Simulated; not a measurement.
# Pd3S8As2, r2SCAN: a self-consistent calculation at fixed positions

Program: an electronic-structure code (development build), plane waves with its own PAW datasets. The cell is a known structure type with other elements put in, then strained and with its atoms displaced. It was generated, and needn't be a real material.

## Input

Lengths are in Å, energies in eV and positions fractional. Keys for the starting density, mixing and convergence are left out.

```yaml
crystal:
  lattice:
    - [6.976588, 0.218694, -0.163032]
    - [-3.2989, 5.786429, -0.032216]
    - [-0.172643, -0.139069, 7.404096]
  atoms:
    - { symbol: Pd, position: [0.498379, 0.997373, 0.995339] }
    - { symbol: Pd, position: [0.99991, 0.500806, 0.002408] }
    - { symbol: Pd, position: [0.504505, 0.509356, 2.0e-06] }
    - { symbol: S, position: [0.16778, 0.823394, 0.17312] }
    - { symbol: S, position: [0.169989, 0.350377, 0.17564] }
    - { symbol: S, position: [0.653593, 0.820218, 0.175266] }
    - { symbol: S, position: [0.820099, 0.176904, 0.826645] }
    - { symbol: S, position: [0.34414, 0.163509, 0.826342] }
    - { symbol: S, position: [0.81787, 0.654499, 0.827567] }
    - { symbol: As, position: [0.323922, 0.658422, 0.303251] }
    - { symbol: As, position: [0.667059, 0.33329, 0.699816] }
    - { symbol: S, position: [0.338647, 0.668422, 0.580716] }
    - { symbol: S, position: [0.664572, 0.338395, 0.417089] }
kpoints:
  mp_grid: { grid: [3, 3, 3], shift: [0.5, 0.5, 0.5] }
magnetization:
  spin_polarized: false
scf:
  occupations: { method: fermi_dirac }
  lower_state_search: "off"
hamiltonian:
  pseudopotentials: { kind: paw }
  xc: r2scan
basis:
  ecutwfc: 500
```

## Result

- Free energy: -37933.5904 eV per cell, -2917.9685 eV per atom (its zero depends on the PAW datasets)
- Energy extrapolated to zero smearing: -37933.5897 eV per cell
- Valence electrons: 132
- k-points at the start of the run: 14
- Spin: not polarised

Electrons near each atom are the smooth valence density's integral over a sphere (radii in Å: Pd 1.40, S 1.32, As 1.40). The spheres may overlap, only waves up to 11 Å⁻¹ are summed, and the values aren't ionic charges.

| Atom | Electrons |
|---|---|
| Pd 1 | 17.51 |
| Pd 2 | 17.74 |
| Pd 3 | 17.53 |
| S 4 | 5.58 |
| S 5 | 5.67 |
| S 6 | 5.52 |
| S 7 | 5.68 |
| S 8 | 5.51 |
| S 9 | 5.57 |
| As 10 | 15.05 |
| As 11 | 15.03 |
| S 12 | 5.39 |
| S 13 | 5.33 |

Long-wave Fourier components of the smooth valence density, as its integral over the cell times exp(-iG·r), in electrons:

| h k l | d, Å | Re | Im |
|---|---|---|---|
| 0 0 1 | 7.394 | 45.9 | 0.18 |
| 1 0 0 | 6.161 | -30.5 | 0.30 |
| 0 1 0 | 5.884 | -31.3 | 1.34 |
| 1 -1 0 | 5.834 | -30.4 | 0.23 |
| 1 0 -1 | 4.876 | 18.3 | 2.50 |
| 0 1 -1 | 4.687 | -29.0 | -0.53 |
| 1 -1 -1 | 4.625 | -29.5 | 0.53 |
| 1 0 1 | 4.603 | -29.7 | -1.03 |
| 1 -1 1 | 4.537 | 17.1 | -0.29 |
| 0 1 1 | 4.526 | 17.4 | 2.80 |
| 0 0 2 | 3.697 | 14.3 | 0.89 |
| 1 1 0 | 3.512 | 8.79 | -0.72 |
| 2 -1 0 | 3.480 | 8.85 | 0.96 |
| 1 -2 0 | 3.330 | 8.78 | -2.25 |

This state isn't known to be the ground state.
